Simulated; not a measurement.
# As6Sc8, r2SCAN: a self-consistent calculation at fixed positions

Program: an electronic-structure code (development build), plane waves with its own PAW datasets. The cell is a known structure type with other elements put in, then strained and with its atoms displaced. It was generated, and needn't be a real material.

## Input

Lengths are in Å, energies in eV and positions fractional. Keys for the starting density, mixing and convergence are left out.

```yaml
crystal:
  lattice:
    - [0.029354, 3.598104, 0.013635]
    - [7.301954, -1.739678, -0.013143]
    - [1.805188, -0.021887, -9.645368]
  atoms:
    - { symbol: As, position: [0.057808, 0.153825, 0.731604] }
    - { symbol: As, position: [0.929657, 0.875291, 0.267983] }
    - { symbol: Sc, position: [0.978354, 0.989853, 0.997136] }
    - { symbol: As, position: [0.815675, 0.64185, 0.652974] }
    - { symbol: As, position: [0.121015, 0.339766, 0.351351] }
    - { symbol: Sc, position: [0.988438, 0.999281, 0.495304] }
    - { symbol: Sc, position: [0.482754, 0.895224, 0.729466] }
    - { symbol: Sc, position: [0.533764, 0.118003, 0.263923] }
    - { symbol: Sc, position: [0.25927, 0.444049, 0.826777] }
    - { symbol: Sc, position: [0.781437, 0.553923, 0.177762] }
    - { symbol: As, position: [0.346731, 0.723763, 0.98616] }
    - { symbol: As, position: [0.607427, 0.286325, 0.005974] }
    - { symbol: Sc, position: [0.655566, 0.31813, 0.536244] }
    - { symbol: Sc, position: [0.315623, 0.670196, 0.435867] }
kpoints:
  mp_grid: { grid: [5, 3, 2], shift: [0.5, 0.5, 0.0] }
magnetization:
  spin_polarized: false
scf:
  occupations: { method: fermi_dirac }
  lower_state_search: "off"
hamiltonian:
  pseudopotentials: { kind: paw }
  xc: r2scan
basis:
  ecutwfc: 500
```

## Result

- Free energy: -46328.5894 eV per cell, -3309.1850 eV per atom (its zero depends on the PAW datasets)
- Energy extrapolated to zero smearing: -46328.4360 eV per cell
- Valence electrons: 178
- k-points at the start of the run: 16
- Spin: not polarised

Electrons near each atom are the smooth valence density's integral over a sphere (radii in Å: As 1.40, Sc 1.40). The spheres may overlap, only waves up to 11 Å⁻¹ are summed, and the values aren't ionic charges.

| Atom | Electrons |
|---|---|
| As 1 | 14.56 |
| As 2 | 14.64 |
| Sc 3 | 9.67 |
| As 4 | 14.44 |
| As 5 | 14.65 |
| Sc 6 | 9.89 |
| Sc 7 | 9.80 |
| Sc 8 | 9.93 |
| Sc 9 | 9.78 |
| Sc 10 | 9.64 |
| As 11 | 14.40 |
| As 12 | 14.40 |
| Sc 13 | 9.84 |
| Sc 14 | 9.69 |

Long-wave Fourier components of the smooth valence density, as its integral over the cell times exp(-iG·r), in electrons:

| h k l | d, Å | Re | Im |
|---|---|---|---|
| 0 0 1 | 9.644 | -3.82 | -1.08 |
| 0 1 0 | 7.190 | 3.55 | -2.80 |
| 0 1 1 | 6.354 | 0.10 | 0.37 |
| 0 1 -1 | 5.313 | 0.31 | 3.74 |
| 0 0 2 | 4.822 | -3.54 | 4.28 |
| 0 1 2 | 4.398 | 1.87 | 0.29 |
| 0 1 -2 | 3.701 | -16.8 | 0.69 |
| 0 2 0 | 3.595 | -12.6 | 1.49 |
| 0 2 1 | 3.593 | 10.0 | 1.37 |
| 1 0 0 | 3.505 | 12.0 | 2.68 |
| 1 -1 0 | 3.476 | 11.7 | 1.46 |
| 1 0 1 | 3.334 | -9.84 | -7.24 |
| 1 -1 -1 | 3.326 | 1.53 | -5.86 |
| 1 0 -1 | 3.255 | -21.4 | 1.12 |

This state isn't known to be the ground state.
